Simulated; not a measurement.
# Cu2O2Sn2, PBE: a self-consistent calculation at fixed positions

Program: an electronic-structure code (development build), plane waves with its own PAW datasets. The cell is a known structure type with other elements put in, then strained and with its atoms displaced. It was generated, and needn't be a real material.

## Input

Lengths are in Å, energies in eV and positions fractional. Keys for the starting density, mixing and convergence are left out.

```yaml
crystal:
  lattice:
    - [1.988497, 3.437117, -0.000798]
    - [-2.066641, 3.482234, 0.053872]
    - [-0.091328, 0.05119, 6.695899]
  atoms:
    - { symbol: Cu, position: [0.309477, 0.340577, 0.710465] }
    - { symbol: Cu, position: [0.672383, 0.697818, 0.17489] }
    - { symbol: O, position: [0.123814, 0.948922, 0.976266] }
    - { symbol: O, position: [0.000345, 0.008731, 0.504765] }
    - { symbol: Sn, position: [0.336504, 0.356787, 0.29066] }
    - { symbol: Sn, position: [0.692916, 0.685579, 0.818178] }
kpoints:
  mp_grid: { grid: [5, 5, 3], shift: [0.5, 0.5, 0.0] }
magnetization:
  spin_polarized: false
scf:
  occupations: { method: fermi_dirac }
  lower_state_search: "off"
hamiltonian:
  pseudopotentials: { kind: paw }
  xc: pbe
basis:
  ecutwfc: 420
```

## Result

- Free energy: -26426.9496 eV per cell, -4404.4916 eV per atom (its zero depends on the PAW datasets)
- Energy extrapolated to zero smearing: -26426.8992 eV per cell
- Valence electrons: 78
- k-points at the start of the run: 38
- Spin: not polarised

Electrons near each atom are the smooth valence density's integral over a sphere (radii in Å: Cu 1.40, O 0.95, Sn 1.40). The spheres may overlap, only waves up to 11 Å⁻¹ are summed, and the values aren't ionic charges.

| Atom | Electrons |
|---|---|
| Cu 1 | 18.63 |
| Cu 2 | 18.81 |
| O 3 | 5.45 |
| O 4 | 5.37 |
| Sn 5 | 12.21 |
| Sn 6 | 12.41 |

Long-wave Fourier components of the smooth valence density, as its integral over the cell times exp(-iG·r), in electrons:

| h k l | d, Å | Re | Im |
|---|---|---|---|
| 0 0 1 | 6.694 | 5.63 | 1.70 |
| 0 1 0 | 3.531 | -13.2 | 4.13 |
| 1 0 0 | 3.464 | -12.3 | -3.32 |
| 1 1 0 | 3.459 | -20.1 | 1.04 |
| 0 0 2 | 3.347 | -26.7 | -7.50 |
| 0 1 1 | 3.164 | 10.4 | 15.4 |
| 1 0 -1 | 3.096 | -14.7 | 8.08 |
| 1 1 1 | 3.091 | -12.8 | -15.2 |
| 0 1 -1 | 3.084 | -11.6 | 16.5 |
| 1 0 1 | 3.057 | 8.20 | 14.1 |
| 1 1 -1 | 3.054 | 3.37 | -12.4 |
| 0 1 2 | 2.468 | 23.7 | 7.57 |
| 1 0 -2 | 2.426 | 16.1 | -2.04 |
| 1 1 2 | 2.423 | 22.3 | -1.06 |

This state isn't known to be the ground state.
